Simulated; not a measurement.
# Sr4Zn2N4, r2SCAN: a self-consistent calculation at fixed positions

Program: an electronic-structure code (development build), plane waves with its own PAW datasets. The cell is a slab in vacuum. It was generated, and needn't be a real material.

## Input

Lengths are in Å, energies in eV and positions fractional. Keys for the starting density, mixing and convergence are left out.

```yaml
crystal:
  lattice:
    - [3.977346, 0.0, 0.0]
    - [2.170165, 6.789714, 0.0]
    - [0.0, 0.0, 17.273804]
  atoms:
    - { symbol: Sr, position: [0.370654, 0.333205, 0.037498] }
    - { symbol: Sr, position: [0.254557, 0.46563, 0.239825] }
    - { symbol: Sr, position: [0.640265, 0.726454, 0.089362] }
    - { symbol: Sr, position: [0.638227, 0.853138, 0.296981] }
    - { symbol: Zn, position: [0.930863, 0.120654, 0.157517] }
    - { symbol: Zn, position: [0.914901, 0.240919, 0.372021] }
    - { symbol: "N", position: [0.108805, 0.843052, 0.179607] }
    - { symbol: "N", position: [0.076385, 0.964738, 0.402797] }
    - { symbol: "N", position: [0.857228, 0.370854, 0.124387] }
    - { symbol: "N", position: [0.785602, 0.506098, 0.347506] }
kpoints:
  mp_grid: { grid: [5, 3, 1], shift: [0.0, 0.0, 0.0] }
magnetization:
  spin_polarized: false
scf:
  occupations: { method: fermi_dirac }
  lower_state_search: "off"
hamiltonian:
  pseudopotentials: { kind: paw }
  xc: r2scan
basis:
  ecutwfc: 500
```

## Result

- Free energy: -22409.9717 eV per cell, -2240.9972 eV per atom (its zero depends on the PAW datasets)
- Energy extrapolated to zero smearing: -22409.8342 eV per cell
- Valence electrons: 84
- k-points at the start of the run: 8
- Spin: not polarised

Electrons near each atom are the smooth valence density's integral over a sphere (radii in Å: Sr 1.40, Zn 1.40, N 1.02). The spheres may overlap, only waves up to 11 Å⁻¹ are summed, and the values aren't ionic charges.

| Atom | Electrons |
|---|---|
| Sr 1 | 8.11 |
| Sr 2 | 8.06 |
| Sr 3 | 8.10 |
| Sr 4 | 8.06 |
| Zn 5 | 11.86 |
| Zn 6 | 11.66 |
| N 7 | 4.71 |
| N 8 | 4.42 |
| N 9 | 4.87 |
| N 10 | 4.65 |

Long-wave Fourier components of the smooth valence density, as its integral over the cell times exp(-iG·r), in electrons:

| h k l | d, Å | Re | Im |
|---|---|---|---|
| 0 0 1 | 17.274 | 12.2 | -59.6 |
| 0 0 2 | 8.637 | -12.3 | -6.78 |
| 0 1 0 | 6.790 | -0.59 | -10.7 |
| 0 1 1 | 6.319 | -10.2 | -1.30 |
| 0 1 -1 | 6.319 | 0.04 | 0.76 |
| 0 0 3 | 5.758 | 4.54 | -17.2 |
| 0 1 2 | 5.338 | 0.56 | -3.98 |
| 0 1 -2 | 5.338 | -4.24 | -5.43 |
| 0 1 3 | 4.391 | -17.4 | -4.78 |
| 0 1 -3 | 4.391 | 1.11 | -0.02 |
| 0 0 4 | 4.319 | -20.0 | -4.18 |
| 1 1 0 | 3.844 | 9.04 | -12.0 |
| 1 0 0 | 3.788 | 15.3 | 10.4 |
| 1 1 1 | 3.752 | -11.7 | -0.81 |

This state isn't known to be the ground state.
